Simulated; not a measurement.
# F6CoSnN4Ag2As2, PBE: a self-consistent calculation at fixed positions

Program: an electronic-structure code (development build), plane waves with its own PAW datasets. The cell is a stack of two films. It was generated, and needn't be a real material.

## Input

Lengths are in Å, energies in eV and positions fractional. Keys for the starting density, mixing and convergence are left out.

```yaml
crystal:
  lattice:
    - [5.182827, -0.01463, 0.004536]
    - [-0.014355, 5.268495, -0.029645]
    - [0.00802, -0.053424, 9.464602]
  atoms:
    - { symbol: F, position: [0.171907, 0.756706, 0.132519] }
    - { symbol: F, position: [0.13013, 0.262836, 0.228823] }
    - { symbol: F, position: [0.940645, 0.856332, 0.406723] }
    - { symbol: F, position: [0.442021, 0.683414, 0.368561] }
    - { symbol: F, position: [0.565923, 0.151018, 0.283983] }
    - { symbol: F, position: [0.754971, 0.578343, 0.108569] }
    - { symbol: Co, position: [0.535329, 0.970865, 0.030276] }
    - { symbol: Sn, position: [0.049729, 0.483449, 0.029679] }
    - { symbol: "N", position: [0.828384, 0.779067, 0.875564] }
    - { symbol: "N", position: [0.329868, 0.396341, 0.925516] }
    - { symbol: "N", position: [0.391066, 0.977509, 0.748192] }
    - { symbol: "N", position: [0.911788, 0.986718, 0.552149] }
    - { symbol: Ag, position: [0.074433, 0.495314, 0.643631] }
    - { symbol: Ag, position: [0.571633, 0.466466, 0.635234] }
    - { symbol: As, position: [0.829528, 0.244905, 0.789283] }
    - { symbol: As, position: [0.373875, 0.714655, 0.519318] }
kpoints:
  mp_grid: { grid: [4, 4, 2], shift: [0.0, 0.0, 0.0] }
magnetization:
  spin_polarized: false
scf:
  occupations: { method: fermi_dirac }
  lower_state_search: "off"
hamiltonian:
  pseudopotentials: { kind: paw }
  xc: pbe
basis:
  ecutwfc: 420
```

## Result

- Free energy: -42397.1186 eV per cell, -2649.8199 eV per atom (its zero depends on the PAW datasets)
- Energy extrapolated to zero smearing: -42396.8074 eV per cell
- Valence electrons: 161
- k-points at the start of the run: 20
- Spin: not polarised

Electrons near each atom are the smooth valence density's integral over a sphere (radii in Å: F 0.96, Co 1.39, Sn 1.40, N 1.02, Ag 1.40, As 1.40). The spheres may overlap, only waves up to 11 Å⁻¹ are summed, and the values aren't ionic charges.

| Atom | Electrons |
|---|---|
| F 1 | 6.77 |
| F 2 | 6.57 |
| F 3 | 6.61 |
| F 4 | 7.00 |
| F 5 | 6.49 |
| F 6 | 6.79 |
| Co 7 | 15.61 |
| Sn 8 | 13.50 |
| N 9 | 4.30 |
| N 10 | 4.64 |
| N 11 | 4.17 |
| N 12 | 4.38 |
| Ag 13 | 18.35 |
| Ag 14 | 18.65 |
| As 15 | 14.00 |
| As 16 | 16.58 |

Long-wave Fourier components of the smooth valence density, as its integral over the cell times exp(-iG·r), in electrons:

| h k l | d, Å | Re | Im |
|---|---|---|---|
| 0 0 1 | 9.464 | -2.74 | 17.8 |
| 0 1 0 | 5.268 | -25.9 | 8.39 |
| 1 0 0 | 5.183 | -4.98 | -0.08 |
| 0 0 2 | 4.732 | 10.8 | -31.9 |
| 0 1 -1 | 4.625 | 0.31 | 8.57 |
| 0 1 1 | 4.581 | 26.3 | -31.6 |
| 1 0 1 | 4.549 | -4.64 | 12.1 |
| 1 0 -1 | 4.543 | 16.2 | 3.60 |
| 1 -1 0 | 3.705 | -28.8 | 18.3 |
| 1 1 0 | 3.684 | -3.16 | 0.89 |
| 0 1 -2 | 3.540 | -1.88 | 1.97 |
| 0 1 2 | 3.501 | 4.50 | 60.7 |
| 1 0 2 | 3.498 | -17.3 | -10.4 |
| 1 0 -2 | 3.492 | -2.48 | -6.72 |

This state isn't known to be the ground state.
